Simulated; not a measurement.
# Cu6S6, a composed functional +U: a self-consistent calculation at fixed positions

Program: an electronic-structure code (development build), plane waves with its own PAW datasets. The cell matches entry 9009723 of the Crystallography Open Database, at 0.998 times its volume per atom.

## Input

Lengths are in Å, energies in eV and positions fractional. Keys for the starting density, mixing and convergence are left out.

```yaml
crystal:
  lattice:
    - [3.79313369, 0.0, 0.0]
    - [-1.89656685, 3.28494771, 0.0]
    - [0.0, 0.0, 16.36963019]
  atoms:
    - { symbol: Cu, position: [0.33333, 0.66667, 0.75] }
    - { symbol: Cu, position: [0.66666, 0.33333, 0.25] }
    - { symbol: Cu, position: [0.33333, 0.66667, 0.10724] }
    - { symbol: Cu, position: [0.66666, 0.33333, 0.60724] }
    - { symbol: Cu, position: [0.33333, 0.66667, 0.39276] }
    - { symbol: Cu, position: [0.66667, 0.33334, 0.89276] }
    - { symbol: S, position: [0.33333, 0.66667, 0.25] }
    - { symbol: S, position: [0.66666, 0.33333, 0.75] }
    - { symbol: S, position: [0.0, 0.0, 0.0637] }
    - { symbol: S, position: [0.0, 0.0, 0.5637] }
    - { symbol: S, position: [0.0, 0.0, 0.4363] }
    - { symbol: S, position: [0.0, 0.0, 0.9363] }
kpoints:
  mp_grid: { grid: [6, 6, 2], shift: [0.0, 0.0, 0.0] }
magnetization:
  spin_polarized: true
scf:
  occupations: { method: fermi_dirac }
hamiltonian:
  pseudopotentials: { kind: paw }
  xc:
    exchange: { pbe: { weight: 1.0, kappa: 1.101, mu: 0.1769 } }
    correlation: { lyp: 1.0 }
  hubbard: { projectors: atomic, sites: [{ species: Cu, l: d, u_eff: 5.47 }] }
basis:
  ecutwfc: 420
```

## Result

- Free energy: -45031.4159 eV per cell, -3752.6180 eV per atom (its zero depends on the PAW datasets)
- Energy extrapolated to zero smearing: -45031.3445 eV per cell
- Valence electrons: 150
- k-points at the start of the run: 14
- Spin: collinear, with every site's spin moment under 0.01 μB

Electrons near each atom are the smooth valence density's integral over a sphere (radii in Å: Cu 1.40, S 1.32). The spheres may overlap, only waves up to 11 Å⁻¹ are summed, and the values aren't ionic charges.

| Atom | Electrons |
|---|---|
| Cu 1 | 18.97 |
| Cu 2 | 18.97 |
| Cu 3 | 18.83 |
| Cu 4 | 18.83 |
| Cu 5 | 18.83 |
| Cu 6 | 18.83 |
| S 7 | 5.62 |
| S 8 | 5.62 |
| S 9 | 5.51 |
| S 10 | 5.51 |
| S 11 | 5.51 |
| S 12 | 5.51 |

Long-wave Fourier components of the smooth valence density, as its integral over the cell times exp(-iG·r), in electrons:

| h k l | d, Å | Re | Im |
|---|---|---|---|
| 0 0 2 | 8.185 | -16.2 | 0.00 |
| 0 0 4 | 4.092 | -19.0 | 0.00 |
| 1 0 0 | 3.285 | -36.8 | 0.00 |
| 0 1 0 | 3.285 | -36.8 | 0.00 |
| 1 -1 0 | 3.285 | -36.8 | 0.00 |
| 1 0 1 | 3.221 | -11.5 | 0.00 |
| 1 0 -1 | 3.221 | 11.5 | 0.00 |
| 0 1 1 | 3.221 | 11.5 | 0.00 |
| 0 1 -1 | 3.221 | -11.5 | 0.00 |
| 1 -1 1 | 3.221 | 11.5 | 0.00 |
| 1 -1 -1 | 3.221 | -11.5 | 0.00 |
| 1 0 2 | 3.049 | 18.2 | 0.00 |
| 1 0 -2 | 3.049 | 18.2 | 0.00 |
| 0 1 2 | 3.049 | 18.2 | 0.00 |

This state isn't known to be the ground state.
